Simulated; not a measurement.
# AuF5Co, PBE with spin-orbit coupling: a self-consistent calculation at fixed positions

Program: an electronic-structure code (development build), plane waves with its own PAW datasets. The cell is a known structure type with other elements put in, at an estimated volume. It was generated, and needn't be a real material.

## Input

Lengths are in Å, energies in eV and positions fractional. Keys for the starting density, mixing and convergence are left out.

```yaml
crystal:
  lattice:
    - [5.525478, 0.0, 0.0]
    - [0.032089, 4.969437, 0.0]
    - [-0.564126, -1.115136, 3.482508]
  atoms:
    - { symbol: Au, position: [0.0, 0.0, 0.0] }
    - { symbol: F, position: [0.1389, 0.2717, 0.8031] }
    - { symbol: F, position: [0.8611, 0.7283, 0.1969] }
    - { symbol: F, position: [0.5, 0.5, 0.5] }
    - { symbol: F, position: [0.686, 0.1416, 0.8871] }
    - { symbol: F, position: [0.314, 0.8584, 0.1129] }
    - { symbol: Co, position: [0.5, 0.5, 0.0], spin: 3, spin_axis: [1.0, 0.0, 0.0] }
kpoints:
  mp_grid: { grid: [4, 4, 5], shift: [0.5, 0.5, 0.5] }
magnetization:
  noncollinear: true
  spin_orbit: true
scf:
  occupations: { method: gaussian, width: 0.1431 }
hamiltonian:
  pseudopotentials: { kind: paw_fr }
  xc: pbe
basis:
  ecutwfc: 420
```

## Result

- Free energy: -22350.5723 eV per cell, -3192.9389 eV per atom (its zero depends on the PAW datasets)
- Energy extrapolated to zero smearing: -22350.5621 eV per cell
- Valence electrons: 71
- k-points at the start of the run: 40
- Spin: spinor wavefunctions
- Total spin moment of the cell: about (0.4, 0.8, -2.9) μB

Electrons near each atom are the smooth valence density's integral over a sphere (radii in Å: Au 1.40, F 0.96, Co 1.39). The spheres may overlap, only waves up to 11 Å⁻¹ are summed, and the values aren't ionic charges. The spin moments are the program's own, under a smooth weight round each atom that overlaps its neighbours', so an atom can show some of a neighbour's spin and they needn't add up to the total.

| Atom | Electrons | Spin moment (x, y, z), μB |
|---|---|---|
| Au 1 | 18.36 | -0.01, 0.00, -0.01 |
| F 2 | 6.71 | 0.01, 0.02, -0.07 |
| F 3 | 6.71 | 0.01, 0.02, -0.07 |
| F 4 | 6.75 | 0.06, 0.12, -0.45 |
| F 5 | 6.75 | 0.01, 0.03, -0.12 |
| F 6 | 6.75 | 0.01, 0.03, -0.12 |
| Co 7 | 16.75 | 0.34, 0.67, -2.46 |

Long-wave Fourier components of the smooth valence density, as its integral over the cell times exp(-iG·r), in electrons:

| h k l | d, Å | Re | Im |
|---|---|---|---|
| 1 0 0 | 5.456 | -2.37 | 0.00 |
| 0 1 0 | 4.733 | 0.49 | 0.00 |
| 1 -1 0 | 3.652 | 29.2 | 0.00 |
| 1 1 0 | 3.503 | 27.5 | 0.00 |
| 0 0 1 | 3.482 | 32.7 | 0.00 |
| 0 1 -1 | 3.332 | -6.25 | 0.00 |
| 1 0 -1 | 3.171 | 2.57 | 0.00 |
| 1 1 -1 | 3.011 | 20.1 | 0.00 |
| 1 0 1 | 2.745 | 4.28 | 0.00 |
| 2 0 0 | 2.728 | 18.7 | 0.00 |
| 1 -1 1 | 2.701 | 2.91 | 0.00 |
| 0 1 1 | 2.469 | 20.9 | 0.00 |
| 2 -1 0 | 2.408 | 4.22 | 0.00 |
| 1 -1 -1 | 2.371 | 18.5 | 0.00 |

This state isn't known to be the ground state.
